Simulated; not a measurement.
# K2H8Al2, r2SCAN: a self-consistent calculation at fixed positions

Program: an electronic-structure code (development build), plane waves with its own PAW datasets. The cell matches entry 1533793 of the Crystallography Open Database, at 1.007 times its volume per atom.

## Input

Lengths are in Å, energies in eV and positions fractional. Keys for the starting density, mixing and convergence are left out.

```yaml
crystal:
  lattice:
    - [0.0, 5.453948, 0.0]
    - [5.453948, 0.0, 0.0]
    - [2.726974, 2.726974, -6.344398]
  atoms:
    - { symbol: K, position: [0.375, 0.125, 0.75] }
    - { symbol: K, position: [0.625, 0.875, 0.25] }
    - { symbol: H, position: [0.8952, 0.7999, 0.9182] }
    - { symbol: H, position: [0.2999, 0.1866, 0.4182] }
    - { symbol: H, position: [0.6866, 0.2819, 0.9182] }
    - { symbol: H, position: [0.7819, 0.3952, 0.4182] }
    - { symbol: H, position: [0.1048, 0.2001, 0.0818] }
    - { symbol: H, position: [0.7001, 0.8134, 0.5818] }
    - { symbol: H, position: [0.3134, 0.7181, 0.0818] }
    - { symbol: H, position: [0.2181, 0.6048, 0.5818] }
    - { symbol: Al, position: [0.875, 0.625, 0.75] }
    - { symbol: Al, position: [0.125, 0.375, 0.25] }
kpoints:
  mp_grid: { grid: [4, 4, 3], shift: [0.0, 0.0, 0.5] }
magnetization:
  spin_polarized: false
scf:
  occupations: { method: gaussian, width: 0.1401 }
  lower_state_search: "off"
hamiltonian:
  pseudopotentials: { kind: paw }
  xc: r2scan
basis:
  ecutwfc: 500
```

## Result

- Free energy: -4294.5722 eV per cell, -357.8810 eV per atom (its zero depends on the PAW datasets)
- Energy extrapolated to zero smearing: -4294.5722 eV per cell
- Valence electrons: 32
- k-points at the start of the run: 26
- Spin: not polarised

Electrons near each atom are the smooth valence density's integral over a sphere (radii in Å: K 1.40, H 0.66, Al 1.40). The spheres may overlap, only waves up to 11 Å⁻¹ are summed, and the values aren't ionic charges.

| Atom | Electrons |
|---|---|
| K 1 | 7.84 |
| K 2 | 7.84 |
| H 3 | 0.63 |
| H 4 | 0.63 |
| H 5 | 0.63 |
| H 6 | 0.63 |
| H 7 | 0.63 |
| H 8 | 0.63 |
| H 9 | 0.63 |
| H 10 | 0.63 |
| Al 11 | 1.86 |
| Al 12 | 1.86 |

Long-wave Fourier components of the smooth valence density, as the integral over the cell of the density times exp(-iG·r), in electrons:

| h k l | d, Å | Re | Im |
|---|---|---|---|
| 0 1 0 | 5.011 | 7.08 | 0.00 |
| 0 1 1 | 5.011 | 7.08 | 0.00 |
| 1 0 0 | 5.011 | -7.08 | 0.00 |
| 1 0 1 | 5.011 | 7.08 | 0.00 |
| 0 1 2 | 3.342 | -4.96 | 0.00 |
| 0 1 -1 | 3.342 | -4.96 | 0.00 |
| 1 0 2 | 3.342 | 4.96 | 0.00 |
| 1 0 -1 | 3.342 | -4.96 | 0.00 |
| 1 1 0 | 3.296 | -12.0 | 0.00 |
| 1 1 2 | 3.296 | 12.0 | 0.00 |
| 1 -1 1 | 3.296 | 12.0 | 0.00 |
| 1 -1 -1 | 3.296 | -12.0 | 0.00 |
| 0 0 2 | 3.172 | -8.53 | 0.00 |
| 0 2 1 | 2.727 | 7.64 | 0.00 |

This state isn't known to be the ground state.
